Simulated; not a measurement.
# Mg4Pt2Si2, PBE: a self-consistent calculation at fixed positions

Program: an electronic-structure code (development build), plane waves with its own PAW datasets. The cell is disordered. It was generated, and needn't be a real material.

## Input

Lengths are in Å, energies in eV and positions fractional. Keys for the starting density, mixing and convergence are left out.

```yaml
crystal:
  lattice:
    - [5.475021, -0.644792, 0.03555]
    - [0.859577, 4.771112, -0.438608]
    - [-0.174829, -0.09637, 5.17316]
  atoms:
    - { symbol: Mg, position: [0.863144, 0.559945, 0.660473] }
    - { symbol: Mg, position: [0.332736, 0.047959, 0.432377] }
    - { symbol: Mg, position: [0.804599, 0.17879, 0.240877] }
    - { symbol: Mg, position: [0.37152, 0.496012, 0.794673] }
    - { symbol: Pt, position: [0.169167, 0.011285, 0.912519] }
    - { symbol: Pt, position: [0.182685, 0.538895, 0.273154] }
    - { symbol: Si, position: [0.745017, 0.669877, 0.131529] }
    - { symbol: Si, position: [0.722481, 0.068463, 0.703297] }
kpoints:
  mp_grid: { grid: [3, 4, 4], shift: [0.5, 0.0, 0.5] }
magnetization:
  spin_polarized: false
scf:
  occupations: { method: fermi_dirac }
  lower_state_search: "off"
hamiltonian:
  pseudopotentials: { kind: paw }
  xc: pbe
basis:
  ecutwfc: 420
```

## Result

- Free energy: -34013.5953 eV per cell, -4251.6994 eV per atom (its zero depends on the PAW datasets)
- Energy extrapolated to zero smearing: -34013.5437 eV per cell
- Valence electrons: 84
- k-points at the start of the run: 24
- Spin: not polarised

Electrons near each atom are the smooth valence density's integral over a sphere (radii in Å: Mg 1.40, Pt 1.40, Si 1.40). The spheres may overlap, only waves up to 11 Å⁻¹ are summed, and the values aren't ionic charges.

| Atom | Electrons |
|---|---|
| Mg 1 | 9.26 |
| Mg 2 | 9.21 |
| Mg 3 | 9.31 |
| Mg 4 | 9.16 |
| Pt 5 | 16.93 |
| Pt 6 | 16.99 |
| Si 7 | 3.27 |
| Si 8 | 3.32 |

Long-wave Fourier components of the smooth valence density, as the integral over the cell of the density times exp(-iG·r), in electrons:

| h k l | d, Å | Re | Im |
|---|---|---|---|
| 1 0 0 | 5.502 | 11.5 | -21.1 |
| 0 0 1 | 5.142 | 2.08 | -3.02 |
| 0 1 0 | 4.828 | -3.11 | -3.61 |
| 1 0 -1 | 3.792 | 5.35 | -1.23 |
| 1 1 0 | 3.737 | 2.46 | -0.53 |
| 0 1 -1 | 3.737 | 11.7 | -1.14 |
| 1 0 1 | 3.723 | 2.91 | -9.45 |
| 1 -1 0 | 3.529 | -4.49 | -3.89 |
| 0 1 1 | 3.337 | 1.34 | 0.26 |
| 1 1 -1 | 3.178 | 2.33 | -3.37 |
| 1 -1 1 | 3.011 | 25.9 | 18.9 |
| 1 1 1 | 2.889 | 23.6 | -3.26 |
| 1 -1 -1 | 2.818 | -4.39 | -14.1 |
| 2 0 0 | 2.751 | -23.5 | 7.47 |

This state isn't known to be the ground state.
